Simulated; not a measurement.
# Cl4OsAl2Cr2Na2, a composed functional +U: a self-consistent calculation at fixed positions

Program: an electronic-structure code (development build), plane waves with its own PAW datasets. The cell is a stack of two films. It was generated, and needn't be a real material.

## Input

Lengths are in Å, energies in eV and positions fractional. Keys for the starting density, mixing and convergence are left out.

```yaml
crystal:
  lattice:
    - [3.880468, -0.011181, -0.002787]
    - [0.019064, -6.581245, 0.045743]
    - [-0.007605, -0.073201, 10.608782]
  atoms:
    - { symbol: Cl, position: [0.786365, 0.696607, 0.312667] }
    - { symbol: Cl, position: [0.779715, 0.084182, 0.159024] }
    - { symbol: Os, position: [0.352518, 0.895564, 0.212584], spin: 2.0 }
    - { symbol: Cl, position: [0.264023, 0.170359, 0.357556] }
    - { symbol: Cl, position: [0.30039, 0.622776, 0.105831] }
    - { symbol: Al, position: [0.013103, 0.423013, 0.612531] }
    - { symbol: Al, position: [0.515353, 0.45653, 0.855313] }
    - { symbol: Cr, position: [0.521837, 0.631591, 0.602934], spin: 3.0 }
    - { symbol: Cr, position: [0.009382, 0.209201, 0.855097], spin: 3.0 }
    - { symbol: Na, position: [0.49883, 0.051237, 0.630119] }
    - { symbol: Na, position: [0.038683, 0.795671, 0.855232] }
kpoints:
  mp_grid: { grid: [5, 3, 2], shift: [0.0, 0.0, 0.5] }
magnetization:
  spin_polarized: true
scf:
  occupations: { method: fermi_dirac, width: 0.0237 }
hamiltonian:
  pseudopotentials: { kind: paw }
  xc:
    exchange: { pbe: { weight: 1.0, kappa: 1.236, mu: 0.1929 } }
    correlation: { pbe: { weight: 1.0, beta: 0.0471 } }
  hubbard:
    projectors: all-electron-ortho-atomic
    sites:
      - { species: Cr, l: d, u_eff: 5.81 }
      - { species: Os, l: d, u_eff: 1.12 }
basis:
  ecutwfc: 420
```

## Result

- Free energy: -26470.1008 eV per cell, -2406.3728 eV per atom (its zero depends on the PAW datasets)
- Energy extrapolated to zero smearing: -26470.0979 eV per cell
- Valence electrons: 96
- k-points at the start of the run: 15
- Spin: collinear
- Total spin moment of the cell: about 10.1 μB

Electrons near each atom are the smooth valence density's integral over a sphere (radii in Å: Cl 1.28, Os 1.40, Al 1.40, Cr 1.40, Na 1.40). The spheres may overlap, only waves up to 11 Å⁻¹ are summed, and the values aren't ionic charges. The spin moments are the program's own, from other spheres that don't overlap.

| Atom | Electrons | Spin moment, μB |
|---|---|---|
| Cl 1 | 6.23 | -0.01 |
| Cl 2 | 6.40 | 0.04 |
| Os 3 | 15.08 | 0.38 |
| Cl 4 | 6.23 | 0.03 |
| Cl 5 | 6.40 | 0.05 |
| Al 6 | 2.04 | -0.04 |
| Al 7 | 1.94 | -0.06 |
| Cr 8 | 13.13 | 3.79 |
| Cr 9 | 13.04 | 3.97 |
| Na 10 | 8.29 | 0.02 |
| Na 11 | 8.31 | 0.02 |

Long-wave Fourier components of the smooth valence density, as its integral over the cell times exp(-iG·r), in electrons:

| h k l | d, Å | Re | Im |
|---|---|---|---|
| 0 0 1 | 10.608 | 2.14 | -0.14 |
| 0 1 0 | 6.581 | 13.5 | 10.7 |
| 0 1 1 | 5.627 | 15.5 | -13.2 |
| 0 1 -1 | 5.558 | -3.92 | 6.96 |
| 0 0 2 | 5.304 | -20.3 | -7.10 |
| 0 1 2 | 4.158 | 0.57 | -1.80 |
| 0 1 -2 | 4.102 | -27.6 | -5.01 |
| 1 0 0 | 3.880 | -6.86 | -9.80 |
| 1 0 -1 | 3.646 | 26.0 | -12.3 |
| 1 0 1 | 3.643 | 14.6 | 3.70 |
| 0 0 3 | 3.536 | -11.9 | 24.9 |
| 1 1 0 | 3.351 | 3.24 | -17.2 |
| 1 -1 0 | 3.334 | -1.44 | 6.99 |
| 0 2 0 | 3.290 | -9.44 | -17.9 |

This state isn't known to be the ground state.
